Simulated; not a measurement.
# Pt4In2Sr4, BLYP: a self-consistent calculation at fixed positions

Program: an electronic-structure code (development build), plane waves with its own PAW datasets. The cell is strained, with displaced atoms. It was generated, and needn't be a real material.

## Input

Lengths are in Å, energies in eV and positions fractional. Keys for the starting density, mixing and convergence are left out.

```yaml
crystal:
  lattice:
    - [4.898603, 2.924106, -0.081112]
    - [4.957856, -3.025678, 0.12259]
    - [1.78328, 0.25622, -7.868264]
  atoms:
    - { symbol: Pt, position: [0.28227, 0.997043, 0.976949] }
    - { symbol: Pt, position: [0.980832, 0.658881, 0.497394] }
    - { symbol: Pt, position: [0.709421, 0.96343, 0.017532] }
    - { symbol: Pt, position: [0.108353, 0.262281, 0.457533] }
    - { symbol: In, position: [0.081462, 0.854926, 0.751803] }
    - { symbol: In, position: [0.857054, 0.098957, 0.283536] }
    - { symbol: Sr, position: [0.468703, 0.246506, 0.60344] }
    - { symbol: Sr, position: [0.823495, 0.480975, 0.854597] }
    - { symbol: Sr, position: [0.531214, 0.75684, 0.343641] }
    - { symbol: Sr, position: [0.184901, 0.466936, 0.143493] }
kpoints:
  mp_grid: { grid: [4, 4, 3], shift: [0.5, 0.5, 0.5] }
magnetization:
  spin_polarized: false
scf:
  occupations: { method: fermi_dirac, width: 0.025 }
  lower_state_search: "off"
hamiltonian:
  pseudopotentials: { kind: paw }
  xc: blyp
basis:
  ecutwfc: 420
```

## Result

- Free energy: -75652.9046 eV per cell, -7565.2905 eV per atom (its zero depends on the PAW datasets)
- Energy extrapolated to zero smearing: -75652.9007 eV per cell
- Valence electrons: 138
- k-points at the start of the run: 24
- Spin: not polarised

Electrons near each atom are the smooth valence density's integral over a sphere (radii in Å: Pt 1.40, In 1.40, Sr 1.40). The spheres may overlap, only waves up to 11 Å⁻¹ are summed, and the values aren't ionic charges.

| Atom | Electrons |
|---|---|
| Pt 1 | 17.11 |
| Pt 2 | 17.65 |
| Pt 3 | 17.20 |
| Pt 4 | 17.71 |
| In 5 | 11.69 |
| In 6 | 11.69 |
| Sr 7 | 8.32 |
| Sr 8 | 8.18 |
| Sr 9 | 8.24 |
| Sr 10 | 8.27 |

Long-wave Fourier components of the smooth valence density, as its integral over the cell times exp(-iG·r), in electrons:

| h k l | d, Å | Re | Im |
|---|---|---|---|
| 0 0 1 | 7.862 | -3.07 | -5.77 |
| 0 1 0 | 5.133 | 21.7 | 1.18 |
| 1 0 0 | 4.976 | 27.2 | -4.95 |
| 1 1 0 | 4.809 | -19.5 | 5.18 |
| 1 0 1 | 4.572 | -14.2 | 6.60 |
| 1 1 1 | 4.570 | 5.35 | -0.34 |
| 0 1 1 | 4.415 | 18.9 | 5.62 |
| 0 1 -1 | 4.191 | 33.5 | 7.68 |
| 0 0 2 | 3.931 | 29.3 | 11.9 |
| 1 0 -1 | 3.913 | -24.9 | 3.89 |
| 1 1 -1 | 3.754 | 5.68 | -8.54 |
| 1 1 2 | 3.433 | -8.47 | -0.08 |
| 1 0 2 | 3.378 | -1.79 | 0.16 |
| 0 1 2 | 3.210 | 4.59 | 0.64 |

This state isn't known to be the ground state.
